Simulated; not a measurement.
# Hg2Cl2, LDA: a self-consistent calculation at fixed positions

Program: an electronic-structure code (development build), plane waves with its own PAW datasets. The cell matches entry 1010948 of the Crystallography Open Database, at 0.980 times its volume per atom.

## Input

Lengths are in Å, energies in eV and positions fractional. Keys for the starting density, mixing and convergence are left out.

```yaml
crystal:
  lattice:
    - [0.0, 4.433532, 0.0]
    - [4.433532, 0.0, 0.0]
    - [2.216766, 2.216766, -5.412802]
  atoms:
    - { symbol: Hg, position: [0.117, 0.117, 0.766] }
    - { symbol: Hg, position: [0.883, 0.883, 0.234] }
    - { symbol: Cl, position: [0.347, 0.347, 0.306] }
    - { symbol: Cl, position: [0.653, 0.653, 0.694] }
kpoints:
  mp_grid: { grid: [5, 5, 4], shift: [0.0, 0.0, 0.0] }
magnetization:
  spin_polarized: false
scf:
  occupations: { method: fermi_dirac, width: 0.0477 }
  lower_state_search: "off"
hamiltonian:
  pseudopotentials: { kind: paw }
  xc: lda
basis:
  ecutwfc: 420
```

## Result

- Free energy: -29134.9458 eV per cell, -7283.7364 eV per atom (its zero depends on the PAW datasets)
- Energy extrapolated to zero smearing: -29134.9458 eV per cell
- Valence electrons: 54
- k-points at the start of the run: 33
- Spin: not polarised

Electrons near each atom are the smooth valence density's integral over a sphere (radii in Å: Hg 1.40, Cl 1.28). The spheres may overlap, only waves up to 11 Å⁻¹ are summed, and the values aren't ionic charges.

| Atom | Electrons |
|---|---|
| Hg 1 | 18.54 |
| Hg 2 | 18.54 |
| Cl 3 | 6.13 |
| Cl 4 | 6.13 |

Long-wave Fourier components of the smooth valence density, as its integral over the cell times exp(-iG·r), in electrons:

| h k l | d, Å | Re | Im |
|---|---|---|---|
| 0 0 1 | 5.413 | -0.41 | 0.00 |
| 0 1 0 | 4.103 | 17.1 | 0.00 |
| 0 1 1 | 4.103 | 17.1 | 0.00 |
| 1 0 0 | 4.103 | 17.1 | 0.00 |
| 1 0 1 | 4.103 | 17.1 | 0.00 |
| 1 1 1 | 3.135 | 33.2 | 0.00 |
| 1 -1 0 | 3.135 | 33.2 | 0.00 |
| 0 1 2 | 2.799 | -7.71 | 0.00 |
| 0 1 -1 | 2.799 | -7.71 | 0.00 |
| 1 0 2 | 2.799 | -7.71 | 0.00 |
| 1 0 -1 | 2.799 | -7.71 | 0.00 |
| 1 1 0 | 2.713 | 0.32 | 0.00 |
| 1 1 2 | 2.713 | 0.32 | 0.00 |
| 1 -1 1 | 2.713 | 0.32 | 0.00 |

This state isn't known to be the ground state.
